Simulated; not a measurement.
# Al2PrAg3, a composed functional: a self-consistent calculation at fixed positions

Program: an electronic-structure code (development build), plane waves with its own PAW datasets. The cell is a known structure type with other elements put in, then strained and with its atoms displaced. It was generated, and needn't be a real material.

## Input

Lengths are in Å, energies in eV and positions fractional. Keys for the starting density, mixing and convergence are left out.

```yaml
crystal:
  lattice:
    - [2.841336, 4.839839, -0.014214]
    - [-2.799627, 4.815758, -0.002604]
    - [-0.009432, -0.007888, 4.602651]
  atoms:
    - { symbol: Al, position: [0.331367, 0.341083, 0.008728] }
    - { symbol: Al, position: [0.670917, 0.663834, 0.995591] }
    - { symbol: Pr, position: [0.998818, 0.998738, 0.005384] }
    - { symbol: Ag, position: [0.504095, 0.494544, 0.488546] }
    - { symbol: Ag, position: [0.507135, 0.992789, 0.500428] }
    - { symbol: Ag, position: [0.007298, 0.498098, 0.501172] }
kpoints:
  mp_grid: { grid: [2, 2, 2], shift: [0, 0, 0] }
magnetization:
  spin_polarized: false
scf:
  occupations: { method: fermi_dirac }
hamiltonian:
  pseudopotentials: { kind: paw }
  xc: { exchange: pbesol, correlation: pbesol, exx: { coeff: 0.062 } }
basis:
  ecutwfc: 420
```

## Result

The hybrid ran on the mesh above. Its free energy and density were then corrected to a 4×4×4 mesh, by adding the change that a PBEsol run showed between the two meshes.

- Free energy: -30482.2963 eV per cell, -5080.3827 eV per atom (its zero depends on the PAW datasets)
- Valence electrons: 76
- k-points at the start of the run: 8
- Spin: not polarised

Electrons near each atom are the smooth valence density's integral over a sphere (radii in Å: Al 1.40, Pr 1.40, Ag 1.40). The spheres may overlap, only waves up to 11 Å⁻¹ are summed, and the values aren't ionic charges.

| Atom | Electrons |
|---|---|
| Al 1 | 1.98 |
| Al 2 | 1.97 |
| Pr 3 | 10.34 |
| Ag 4 | 18.17 |
| Ag 5 | 18.15 |
| Ag 6 | 18.15 |

Long-wave Fourier components of the smooth valence density, as its integral over the cell times exp(-iG·r), in electrons:

| h k l | d, Å | Re | Im |
|---|---|---|---|
| 1 0 0 | 4.889 | -8.61 | 0.48 |
| 0 1 0 | 4.852 | -8.75 | 0.09 |
| 1 1 0 | 4.828 | -8.60 | 0.86 |
| 0 0 1 | 4.603 | -35.7 | -1.32 |
| 1 0 -1 | 3.360 | 19.3 | -1.12 |
| 1 0 1 | 3.342 | 19.2 | 0.56 |
| 0 1 1 | 3.342 | 19.0 | 0.79 |
| 1 1 -1 | 3.337 | 19.2 | 0.88 |
| 0 1 -1 | 3.336 | 19.2 | -0.63 |
| 1 1 1 | 3.326 | 19.2 | -1.77 |
| 1 -1 0 | 2.820 | -6.36 | 1.07 |
| 2 1 0 | 2.806 | -6.37 | 0.72 |
| 1 2 0 | 2.785 | -6.39 | -1.23 |
| 2 0 0 | 2.444 | 35.4 | -2.40 |

A later search on this cell and these settings reached a state 44 meV per atom lower, so the state above isn't the ground state.
